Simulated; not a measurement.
# Be3PbTl, r2SCAN: a self-consistent calculation at fixed positions

Program: an electronic-structure code (development build), plane waves with its own PAW datasets. The cell is a known structure type with other elements put in, then strained and with its atoms displaced. It was generated, and needn't be a real material.

## Input

Lengths are in Å, energies in eV and positions fractional. Keys for the starting density, mixing and convergence are left out.

```yaml
crystal:
  lattice:
    - [4.621335, -0.173268, 0.015516]
    - [-0.173268, 4.516066, 0.003692]
    - [0.015516, 0.003692, 4.542312]
  atoms:
    - { symbol: Be, position: [0.987194, 0.50876, 0.520017] }
    - { symbol: Be, position: [0.506708, 0.982706, 0.498073] }
    - { symbol: Be, position: [0.502405, 0.498342, 0.005828] }
    - { symbol: Pb, position: [0.509073, 0.485986, 0.478098] }
    - { symbol: Tl, position: [0.994571, 0.007413, 0.996729] }
kpoints:
  mp_grid: { grid: [4, 4, 4], shift: [0.5, 0.5, 0.5] }
magnetization:
  spin_polarized: false
scf:
  occupations: { method: fermi_dirac, width: 0.0263 }
  lower_state_search: "off"
hamiltonian:
  pseudopotentials: { kind: paw }
  xc: r2scan
basis:
  ecutwfc: 500
```

## Result

- Free energy: -23652.6022 eV per cell, -4730.5204 eV per atom (its zero depends on the PAW datasets)
- Energy extrapolated to zero smearing: -23652.6011 eV per cell
- Valence electrons: 33
- k-points at the start of the run: 32
- Spin: not polarised

Electrons near each atom are the smooth valence density's integral over a sphere (radii in Å: Be 1.31, Pb 1.40, Tl 1.40). The spheres may overlap, only waves up to 11 Å⁻¹ are summed, and the values aren't ionic charges.

| Atom | Electrons |
|---|---|
| Be 1 | 1.67 |
| Be 2 | 1.75 |
| Be 3 | 1.77 |
| Pb 4 | 12.74 |
| Tl 5 | 11.27 |

Long-wave Fourier components of the smooth valence density, as its integral over the cell times exp(-iG·r), in electrons:

| h k l | d, Å | Re | Im |
|---|---|---|---|
| 1 0 0 | 4.611 | -1.83 | 1.08 |
| 0 0 1 | 4.542 | -1.72 | -1.14 |
| 0 1 0 | 4.506 | -1.79 | -1.19 |
| 1 -1 0 | 3.352 | 15.4 | -0.61 |
| 1 0 1 | 3.247 | 15.1 | 1.12 |
| 1 0 -1 | 3.225 | 14.9 | -1.67 |
| 0 1 1 | 3.202 | 14.7 | 1.46 |
| 0 1 -1 | 3.196 | 14.8 | -0.94 |
| 1 1 0 | 3.107 | 14.5 | 0.09 |
| 1 -1 1 | 2.702 | 0.30 | 0.60 |
| 1 -1 -1 | 2.693 | 0.56 | 2.31 |
| 1 1 1 | 2.572 | 0.23 | -1.03 |
| 1 1 -1 | 2.558 | 0.15 | 0.59 |
| 2 0 0 | 2.306 | 10.5 | -0.26 |

This state isn't known to be the ground state.
